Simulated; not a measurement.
# Ir4Yb4, a composed functional: a self-consistent calculation at fixed positions

Program: an electronic-structure code (development build), plane waves with its own PAW datasets. The cell is disordered. It was generated, and needn't be a real material.

## Input

Lengths are in Å, energies in eV and positions fractional. Keys for the starting density, mixing and convergence are left out.

```yaml
crystal:
  lattice:
    - [4.852872, -0.971805, -1.761415]
    - [-0.671353, 5.308117, -0.248287]
    - [-0.33446, 1.291711, 5.948165]
  atoms:
    - { symbol: Ir, position: [0.546907, 0.579499, 0.967353] }
    - { symbol: Ir, position: [0.382888, 0.353673, 0.482385] }
    - { symbol: Ir, position: [0.696895, 0.766451, 0.637726] }
    - { symbol: Ir, position: [0.67597, 0.133173, 0.838485] }
    - { symbol: Yb, position: [0.770465, 0.249934, 0.350315] }
    - { symbol: Yb, position: [0.076635, 0.561771, 0.039257] }
    - { symbol: Yb, position: [0.147058, 0.748812, 0.541003] }
    - { symbol: Yb, position: [0.183831, 0.111207, 0.867933] }
kpoints:
  mp_grid: { grid: [4, 4, 3], shift: [0.5, 0.0, 0.5] }
magnetization:
  spin_polarized: false
scf:
  occupations: { method: cold, width: 0.0946 }
  lower_state_search: "off"
hamiltonian:
  pseudopotentials: { kind: paw }
  xc:
    exchange: { pbe: { weight: 1.0, kappa: 0.998, mu: 0.1263 } }
    correlation: pbesol
basis:
  ecutwfc: 420
```

## Result

- Free energy: -101949.1483 eV per cell, -12743.6435 eV per atom (its zero depends on the PAW datasets)
- Energy extrapolated to zero smearing: -101949.1531 eV per cell
- Valence electrons: 164
- k-points at the start of the run: 24
- Spin: not polarised

Electrons near each atom are the smooth valence density's integral over a sphere (radii in Å: Ir 1.40, Yb 1.40). The spheres may overlap, only waves up to 11 Å⁻¹ are summed, and the values aren't ionic charges.

| Atom | Electrons |
|---|---|
| Ir 1 | 16.28 |
| Ir 2 | 16.31 |
| Ir 3 | 16.52 |
| Ir 4 | 16.32 |
| Yb 5 | 22.38 |
| Yb 6 | 22.60 |
| Yb 7 | 22.44 |
| Yb 8 | 22.61 |

Long-wave Fourier components of the smooth valence density, as its integral over the cell times exp(-iG·r), in electrons:

| h k l | d, Å | Re | Im |
|---|---|---|---|
| 0 0 1 | 5.530 | -0.04 | 23.3 |
| 0 1 0 | 5.127 | -13.5 | -6.44 |
| 1 0 0 | 4.639 | 7.16 | -4.06 |
| 1 0 -1 | 4.528 | -3.29 | 0.57 |
| 1 -1 -1 | 3.997 | 1.16 | -19.3 |
| 1 -1 0 | 3.934 | -12.0 | -6.49 |
| 0 1 1 | 3.880 | -19.9 | 15.8 |
| 0 1 -1 | 3.650 | 6.18 | -26.3 |
| 1 1 0 | 3.095 | 14.5 | 15.0 |
| 1 0 1 | 3.021 | 15.3 | -11.5 |
| 1 1 -1 | 3.001 | -26.5 | -4.02 |
| 1 0 -2 | 2.930 | 15.5 | -21.4 |
| 1 -1 -2 | 2.818 | -3.91 | -10.6 |
| 0 0 2 | 2.765 | 32.9 | 20.2 |

This state isn't known to be the ground state.
